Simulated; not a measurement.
# Ba8Sb16, r2SCAN: a self-consistent calculation at fixed positions

Program: an electronic-structure code (development build), plane waves with its own PAW datasets. The cell is strained, with displaced atoms. It was generated, and needn't be a real material.

## Input

Lengths are in Å, energies in eV and positions fractional. Keys for the starting density, mixing and convergence are left out.

```yaml
crystal:
  lattice:
    - [10.357859, 0.003486, 0.124554]
    - [0.002934, 8.644698, -0.025414]
    - [-1.778778, -0.027586, 9.343052]
  atoms:
    - { symbol: Ba, position: [0.208719, 0.098184, 0.27085] }
    - { symbol: Ba, position: [0.173425, 0.601539, 0.274532] }
    - { symbol: Ba, position: [0.691255, 0.097189, 0.3011] }
    - { symbol: Ba, position: [0.708282, 0.639669, 0.289731] }
    - { symbol: Ba, position: [0.292192, 0.395848, 0.709689] }
    - { symbol: Ba, position: [0.295756, 0.885498, 0.713335] }
    - { symbol: Ba, position: [0.783527, 0.371274, 0.739106] }
    - { symbol: Ba, position: [0.808256, 0.902606, 0.724532] }
    - { symbol: Sb, position: [0.425344, 0.129835, 0.007721] }
    - { symbol: Sb, position: [0.463601, 0.633937, 0.041693] }
    - { symbol: Sb, position: [0.922772, 0.103654, 0.016245] }
    - { symbol: Sb, position: [0.906414, 0.604777, 0.019733] }
    - { symbol: Sb, position: [0.10099, 0.379342, 0.961193] }
    - { symbol: Sb, position: [0.090136, 0.87486, 0.006333] }
    - { symbol: Sb, position: [0.594741, 0.361159, 0.984432] }
    - { symbol: Sb, position: [0.585386, 0.870493, 0.993814] }
    - { symbol: Sb, position: [0.000324, 0.120907, 0.640023] }
    - { symbol: Sb, position: [0.046197, 0.621021, 0.607739] }
    - { symbol: Sb, position: [0.509541, 0.138457, 0.62361] }
    - { symbol: Sb, position: [0.506847, 0.626268, 0.606646] }
    - { symbol: Sb, position: [0.489667, 0.366412, 0.37691] }
    - { symbol: Sb, position: [0.497678, 0.875171, 0.402668] }
    - { symbol: Sb, position: [0.005661, 0.382181, 0.386967] }
    - { symbol: Sb, position: [0.983353, 0.863803, 0.400959] }
kpoints:
  mp_grid: { grid: [2, 2, 2], shift: [0.5, 0.5, 0.0] }
magnetization:
  spin_polarized: false
scf:
  occupations: { method: fermi_dirac, width: 0.0127 }
  lower_state_search: "off"
hamiltonian:
  pseudopotentials: { kind: paw }
  xc: r2scan
basis:
  ecutwfc: 500
```

## Result

- Free energy: -151717.4414 eV per cell, -6321.5601 eV per atom (its zero depends on the PAW datasets)
- Energy extrapolated to zero smearing: -151717.4406 eV per cell
- Valence electrons: 320
- k-points at the start of the run: 4
- Spin: not polarised

Electrons near each atom are the smooth valence density's integral over a sphere (radii in Å: Ba 1.40, Sb 1.40). The spheres may overlap, only waves up to 11 Å⁻¹ are summed, and the values aren't ionic charges.

| Atom | Electrons |
|---|---|
| Ba 1 | 7.38 |
| Ba 2 | 7.45 |
| Ba 3 | 7.41 |
| Ba 4 | 7.42 |
| Ba 5 | 7.41 |
| Ba 6 | 7.38 |
| Ba 7 | 7.39 |
| Ba 8 | 7.42 |
| Sb 9 | 13.18 |
| Sb 10 | 13.28 |
| Sb 11 | 13.16 |
| Sb 12 | 13.08 |
| Sb 13 | 13.06 |
| Sb 14 | 13.19 |
| Sb 15 | 13.17 |
| Sb 16 | 13.29 |
| Sb 17 | 13.08 |
| Sb 18 | 13.14 |
| Sb 19 | 13.10 |
| Sb 20 | 13.10 |
| Sb 21 | 13.05 |
| Sb 22 | 13.16 |
| Sb 23 | 13.12 |
| Sb 24 | 13.13 |

Long-wave Fourier components of the smooth valence density, as the integral over the cell of the density times exp(-iG·r), in electrons:

| h k l | d, Å | Re | Im |
|---|---|---|---|
| 1 0 0 | 10.198 | -2.16 | 1.56 |
| 0 0 1 | 9.364 | 13.1 | 0.47 |
| 0 1 0 | 8.645 | 1.64 | 0.92 |
| 1 0 -1 | 7.592 | -2.40 | 3.36 |
| 1 -1 0 | 6.596 | 0.55 | 1.30 |
| 1 1 0 | 6.593 | -2.91 | 6.04 |
| 0 1 -1 | 6.370 | -7.08 | -5.80 |
| 1 0 1 | 6.364 | 1.63 | 8.19 |
| 0 1 1 | 6.333 | 10.6 | -1.91 |
| 1 1 -1 | 5.717 | -0.11 | -15.7 |
| 1 -1 -1 | 5.692 | 9.30 | -1.86 |
| 1 -1 1 | 5.135 | 0.45 | -8.24 |
| 1 1 1 | 5.115 | -0.67 | -2.99 |
| 2 0 0 | 5.099 | 102 | -16.2 |

This state isn't known to be the ground state.
